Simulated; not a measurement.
# Si2ErPdAu, r2SCAN: a self-consistent calculation at fixed positions

Program: an electronic-structure code (development build), plane waves with its own PAW datasets. The cell is a crystal's, with a point defect. It was generated, and needn't be a real material.

## Input

Lengths are in Å, energies in eV and positions fractional. Keys for the starting density, mixing and convergence are left out.

```yaml
crystal:
  lattice:
    - [0.041001, 4.257679, -0.021779]
    - [4.315749, 0.041001, 0.047443]
    - [2.120965, 2.175695, -5.122958]
  atoms:
    - { symbol: Si, position: [0.379646, 0.379458, 0.238245] }
    - { symbol: Si, position: [0.621539, 0.626326, 0.76815] }
    - { symbol: Er, position: [0.993448, 0.996561, 0.004059] }
    - { symbol: Pd, position: [0.732887, 0.249207, 0.501858] }
    - { symbol: Au, position: [0.253541, 0.750081, 0.496971] }
kpoints:
  mp_grid: { grid: [5, 5, 4], shift: [0.5, 0.0, 0.5] }
magnetization:
  spin_polarized: false
scf:
  occupations: { method: gaussian, width: 0.026 }
  lower_state_search: standard
hamiltonian:
  pseudopotentials: { kind: paw }
  xc: r2scan
basis:
  ecutwfc: 500
```

## Result

- Free energy: -33527.4149 eV per cell, -6705.4830 eV per atom (its zero depends on the PAW datasets)
- Energy extrapolated to zero smearing: -33527.4059 eV per cell
- Valence electrons: 67
- k-points at the start of the run: 50
- Spin: not polarised

Electrons near each atom are the smooth valence density's integral over a sphere (radii in Å: Si 1.40, Er 1.40, Pd 1.40, Au 1.40). The spheres may overlap, only waves up to 11 Å⁻¹ are summed, and the values aren't ionic charges.

| Atom | Electrons |
|---|---|
| Si 1 | 3.51 |
| Si 2 | 3.47 |
| Er 3 | 19.87 |
| Pd 4 | 17.43 |
| Au 5 | 18.05 |

Long-wave Fourier components of the smooth valence density, as its integral over the cell times exp(-iG·r), in electrons:

| h k l | d, Å | Re | Im |
|---|---|---|---|
| 0 0 1 | 5.135 | -12.2 | -0.61 |
| 0 1 0 | 4.010 | 14.2 | 0.75 |
| 1 0 1 | 3.947 | 15.3 | 0.71 |
| 0 1 1 | 3.946 | 14.2 | -0.26 |
| 1 0 0 | 3.918 | 12.2 | 0.33 |
| 1 1 1 | 3.060 | -6.83 | -0.71 |
| 1 -1 0 | 3.001 | -6.77 | -0.64 |
| 0 1 -1 | 2.711 | 14.0 | 0.70 |
| 1 0 2 | 2.682 | 13.5 | -0.13 |
| 1 0 -1 | 2.654 | 15.8 | 0.88 |
| 0 1 2 | 2.653 | 13.5 | -0.53 |
| 1 1 0 | 2.638 | 34.0 | 1.78 |
| 1 1 2 | 2.619 | 34.0 | 1.23 |
| 1 -1 1 | 2.618 | 33.8 | 0.84 |

This state isn't known to be the ground state.
